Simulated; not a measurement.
# P2Cu2Li, a composed functional: a self-consistent calculation at fixed positions

Program: an electronic-structure code (development build), plane waves with its own PAW datasets. The cell matches entry 2107157 of the Crystallography Open Database, at 1.026 times its volume per atom.

## Input

Lengths are in Å, energies in eV and positions fractional. Keys for the starting density, mixing and convergence are left out.

```yaml
crystal:
  lattice:
    - [-1.96031014, 1.96031014, 4.81630096]
    - [1.96031014, -1.96031014, 4.81630096]
    - [1.96031014, 1.96031014, -4.81630096]
  atoms:
    - { symbol: P, position: [0.388, 0.388, 0.0] }
    - { symbol: P, position: [0.612, 0.612, 0.0] }
    - { symbol: Cu, position: [0.75, 0.25, 0.5] }
    - { symbol: Cu, position: [0.25, 0.75, 0.5] }
    - { symbol: Li, position: [0.0, 0.0, 0.0] }
kpoints:
  mp_grid: { grid: [5, 5, 6], shift: [0.5, 0.5, 0.0] }
magnetization:
  spin_polarized: false
scf:
  occupations: { method: fermi_dirac }
  lower_state_search: "off"
hamiltonian:
  pseudopotentials: { kind: paw }
  xc:
    exchange: { pbe: { weight: 1.0, kappa: 0.65, mu: 0.1474 } }
    correlation: pbe
basis:
  ecutwfc: 420
```

## Result

- Free energy: -14874.0371 eV per cell, -2974.8074 eV per atom (its zero depends on the PAW datasets)
- Energy extrapolated to zero smearing: -14874.0202 eV per cell
- Valence electrons: 51
- k-points at the start of the run: 48
- Spin: not polarised

Electrons near each atom are the smooth valence density's integral over a sphere (radii in Å: P 1.39, Cu 1.40, Li 1.40). The spheres may overlap, only waves up to 11 Å⁻¹ are summed, and the values aren't ionic charges.

| Atom | Electrons |
|---|---|
| P 1 | 4.79 |
| P 2 | 4.79 |
| Cu 3 | 18.80 |
| Cu 4 | 18.80 |
| Li 5 | 2.53 |

Long-wave Fourier components of the smooth valence density, as its integral over the cell times exp(-iG·r), in electrons:

| h k l | d, Å | Re | Im |
|---|---|---|---|
| 1 1 -1 | 4.816 | -30.5 | 0.00 |
| 0 1 -1 | 3.631 | -1.75 | 0.00 |
| 0 1 0 | 3.631 | -1.75 | 0.00 |
| 1 0 0 | 3.631 | -1.75 | 0.00 |
| 1 0 -1 | 3.631 | -1.75 | 0.00 |
| 0 0 1 | 2.772 | -23.4 | 0.00 |
| 1 -1 0 | 2.772 | -23.4 | 0.00 |
| 1 2 -2 | 2.484 | 2.70 | 0.00 |
| 1 2 -1 | 2.484 | 2.71 | 0.00 |
| 2 1 -1 | 2.484 | 2.71 | 0.00 |
| 2 1 -2 | 2.484 | 2.70 | 0.00 |
| 2 2 -2 | 2.408 | 25.6 | 0.00 |
| 0 2 -1 | 2.403 | 27.7 | 0.00 |
| 1 1 0 | 2.403 | 27.7 | 0.00 |

This state isn't known to be the ground state.
